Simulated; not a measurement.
# Mo2Sb2, r2SCAN: a self-consistent calculation at fixed positions

Program: an electronic-structure code (development build), plane waves with its own PAW datasets. The cell is a known structure type with other elements put in, at an estimated volume. It was generated, and needn't be a real material.

## Input

Lengths are in Å, energies in eV and positions fractional. Keys for the starting density, mixing and convergence are left out.

```yaml
crystal:
  lattice:
    - [2.04151055, 3.53599779, 0.0]
    - [-2.04151055, 3.53599779, 0.0]
    - [0.0, 0.0, 6.25254607]
  atoms:
    - { symbol: Mo, position: [0.0, 0.0, 0.0] }
    - { symbol: Mo, position: [0.0, 0.0, 0.5] }
    - { symbol: Sb, position: [0.3333, 0.3334, 0.25] }
    - { symbol: Sb, position: [0.6666, 0.6667, 0.75] }
kpoints:
  mp_grid: { grid: [5, 5, 3], shift: [0.0, 0.0, 0.5] }
magnetization:
  spin_polarized: false
scf:
  occupations: { method: gaussian, width: 0.1496 }
  lower_state_search: "off"
hamiltonian:
  pseudopotentials: { kind: paw }
  xc: r2scan
basis:
  ecutwfc: 500
```

## Result

- Free energy: -22931.5090 eV per cell, -5732.8773 eV per atom (its zero depends on the PAW datasets)
- Energy extrapolated to zero smearing: -22931.4700 eV per cell
- Valence electrons: 58
- k-points at the start of the run: 18
- Spin: not polarised

Electrons near each atom are the smooth valence density's integral over a sphere (radii in Å: Mo 1.40, Sb 1.40). The spheres may overlap, only waves up to 11 Å⁻¹ are summed, and the values aren't ionic charges.

| Atom | Electrons |
|---|---|
| Mo 1 | 12.51 |
| Mo 2 | 12.51 |
| Sb 3 | 13.24 |
| Sb 4 | 13.24 |

Long-wave Fourier components of the smooth valence density, as its integral over the cell times exp(-iG·r), in electrons:

| h k l | d, Å | Re | Im |
|---|---|---|---|
| 0 1 0 | 3.536 | 7.88 | 0.00 |
| 1 0 0 | 3.536 | 7.88 | 0.00 |
| 1 1 0 | 3.536 | 7.88 | 0.00 |
| 0 0 2 | 3.126 | -2.40 | 0.00 |
| 0 1 1 | 3.078 | -15.6 | 0.00 |
| 0 1 -1 | 3.078 | 15.6 | 0.00 |
| 1 0 1 | 3.078 | -15.6 | 0.00 |
| 1 0 -1 | 3.078 | 15.6 | 0.00 |
| 1 1 1 | 3.078 | 15.6 | 0.00 |
| 1 1 -1 | 3.078 | -15.6 | 0.00 |
| 0 1 2 | 2.342 | 18.2 | 0.00 |
| 0 1 -2 | 2.342 | 18.2 | 0.00 |
| 1 0 2 | 2.342 | 18.2 | 0.00 |
| 1 0 -2 | 2.342 | 18.2 | 0.00 |

This state isn't known to be the ground state.
